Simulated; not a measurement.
# F6Rb2Th, PBE: a self-consistent calculation at fixed positions

Program: an electronic-structure code (development build), plane waves with its own PAW datasets. The cell is a known structure type with other elements put in, at an estimated volume. It was generated, and needn't be a real material.

## Input

Lengths are in Å, energies in eV and positions fractional. Keys for the starting density, mixing and convergence are left out.

```yaml
crystal:
  lattice:
    - [6.374388, 0.0, 0.0]
    - [-3.187194, 5.520386, 0.0]
    - [0.0, 0.0, 4.987752]
  atoms:
    - { symbol: F, position: [0.167, 0.833, 0.206] }
    - { symbol: F, position: [0.167, 0.334, 0.206] }
    - { symbol: F, position: [0.666, 0.833, 0.206] }
    - { symbol: F, position: [0.833, 0.167, 0.794] }
    - { symbol: F, position: [0.334, 0.167, 0.794] }
    - { symbol: F, position: [0.833, 0.666, 0.794] }
    - { symbol: Rb, position: [0.3333, 0.6667, 0.691] }
    - { symbol: Rb, position: [0.6667, 0.3333, 0.309] }
    - { symbol: Th, position: [0.0, 0.0, 0.0] }
kpoints:
  mp_grid: { grid: [3, 3, 4], shift: [0.0, 0.0, 0.5] }
magnetization:
  spin_polarized: false
scf:
  occupations: { method: methfessel_paxton, width: 0.057 }
  lower_state_search: "off"
hamiltonian:
  pseudopotentials: { kind: paw }
  xc: pbe
basis:
  ecutwfc: 420
```

## Result

- Free energy: -24632.3856 eV per cell, -2736.9317 eV per atom (its zero depends on the PAW datasets)
- Energy extrapolated to zero smearing: -24632.3856 eV per cell
- Valence electrons: 72
- k-points at the start of the run: 12
- Spin: not polarised

Electrons near each atom are the smooth valence density's integral over a sphere (radii in Å: F 0.96, Rb 1.40, Th 1.40). The spheres may overlap, only waves up to 11 Å⁻¹ are summed, and the values aren't ionic charges.

| Atom | Electrons |
|---|---|
| F 1 | 6.76 |
| F 2 | 6.76 |
| F 3 | 6.76 |
| F 4 | 6.76 |
| F 5 | 6.76 |
| F 6 | 6.76 |
| Rb 7 | 7.44 |
| Rb 8 | 7.44 |
| Th 9 | 9.21 |

Long-wave Fourier components of the smooth valence density, as the integral over the cell of the density times exp(-iG·r), in electrons:

| h k l | d, Å | Re | Im |
|---|---|---|---|
| 0 1 0 | 5.520 | 7.85 | 0.00 |
| 1 0 0 | 5.520 | 7.85 | 0.00 |
| 1 -1 0 | 5.520 | 7.84 | 0.00 |
| 0 0 1 | 4.988 | 13.7 | 0.00 |
| 0 1 1 | 3.701 | 10.9 | 0.00 |
| 0 1 -1 | 3.701 | 7.37 | 0.00 |
| 1 0 1 | 3.701 | 7.37 | 0.00 |
| 1 0 -1 | 3.701 | 10.9 | 0.00 |
| 1 -1 1 | 3.701 | 10.9 | 0.00 |
| 1 -1 -1 | 3.701 | 7.37 | 0.00 |
| 1 1 0 | 3.187 | 2.03 | 0.00 |
| 1 -2 0 | 3.187 | 2.03 | 0.00 |
| 2 -1 0 | 3.187 | 2.03 | 0.00 |
| 0 2 0 | 2.760 | -16.2 | 0.00 |

This state isn't known to be the ground state.
